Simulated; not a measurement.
# EuC2, PBE +U: a self-consistent calculation at fixed positions

Program: an electronic-structure code (development build), plane waves with its own PAW datasets. The cell is a known structure type with other elements put in, then strained and with its atoms displaced. It was generated, and needn't be a real material.

## Input

Lengths are in Å, energies in eV and positions fractional. Keys for the starting density, mixing and convergence are left out.

```yaml
crystal:
  lattice:
    - [-0.106903, 2.591825, 2.724148]
    - [2.699014, -0.077427, 2.694671]
    - [2.753103, 2.616437, -0.131515]
  atoms:
    - { symbol: Eu, position: [0.01467, 0.984079, 0.985155] }
    - { symbol: C, position: [0.246802, 0.239681, 0.242727] }
    - { symbol: C, position: [0.761951, 0.742011, 0.775689] }
kpoints:
  mp_grid: { grid: [6, 6, 6], shift: [0.5, 0.0, 0.5] }
magnetization:
  spin_polarized: true
scf:
  occupations: { method: fermi_dirac }
hamiltonian:
  pseudopotentials: { kind: paw }
  xc: pbe
  hubbard:
    projectors: all-electron-ortho-atomic
    sites: [{ species: Eu, l: f, u: 5.25, j: 0.72 }]
basis:
  ecutwfc: 420
```

## Result

- Free energy: -9260.9049 eV per cell, -3086.9683 eV per atom (its zero depends on the PAW datasets)
- Energy extrapolated to zero smearing: -9260.8785 eV per cell
- Valence electrons: 25
- k-points at the start of the run: 108
- Spin: collinear
- Total spin moment of the cell: about 6.6 μB

Electrons near each atom are the smooth valence density's integral over a sphere (radii in Å: Eu 1.40, C 1.06). The spheres may overlap, only waves up to 11 Å⁻¹ are summed, and the values aren't ionic charges. The spin moments are the program's own, from other spheres that don't overlap.

| Atom | Electrons | Spin moment, μB |
|---|---|---|
| Eu 1 | 15.37 | 6.04 |
| C 2 | 3.45 | 0.07 |
| C 3 | 3.48 | 0.04 |

Eigenvalues of the Hubbard occupation matrices (spin up; spin down):

- Eu 1 4f: 0.63 0.94 0.95 0.96 0.98 0.98 0.98; 0.00 0.00 0.00 0.01 0.01 0.01 0.01

Long-wave Fourier components of the smooth valence density, as the integral over the cell of the density times exp(-iG·r), in electrons:

| h k l | d, Å | Re | Im |
|---|---|---|---|
| 0 0 1 | 3.229 | 10.8 | 0.94 |
| 1 0 0 | 3.190 | 10.4 | -0.95 |
| 0 1 0 | 3.153 | 10.1 | 1.01 |
| 1 1 1 | 3.032 | 8.95 | 1.00 |
| 0 1 1 | 2.776 | 4.69 | 1.74 |
| 1 1 0 | 2.770 | 4.83 | -0.05 |
| 1 0 1 | 2.641 | 4.69 | 0.34 |
| 1 0 -1 | 2.021 | 8.15 | -1.02 |
| 0 1 -1 | 1.949 | 7.71 | 0.28 |
| 1 -1 0 | 1.934 | 7.50 | -1.22 |
| 1 2 1 | 1.906 | 7.21 | 1.11 |
| 1 1 2 | 1.893 | 7.10 | 0.85 |
| 2 1 1 | 1.876 | 7.09 | -0.06 |
| 1 1 -1 | 1.706 | 4.24 | -0.35 |

This state isn't known to be the ground state.
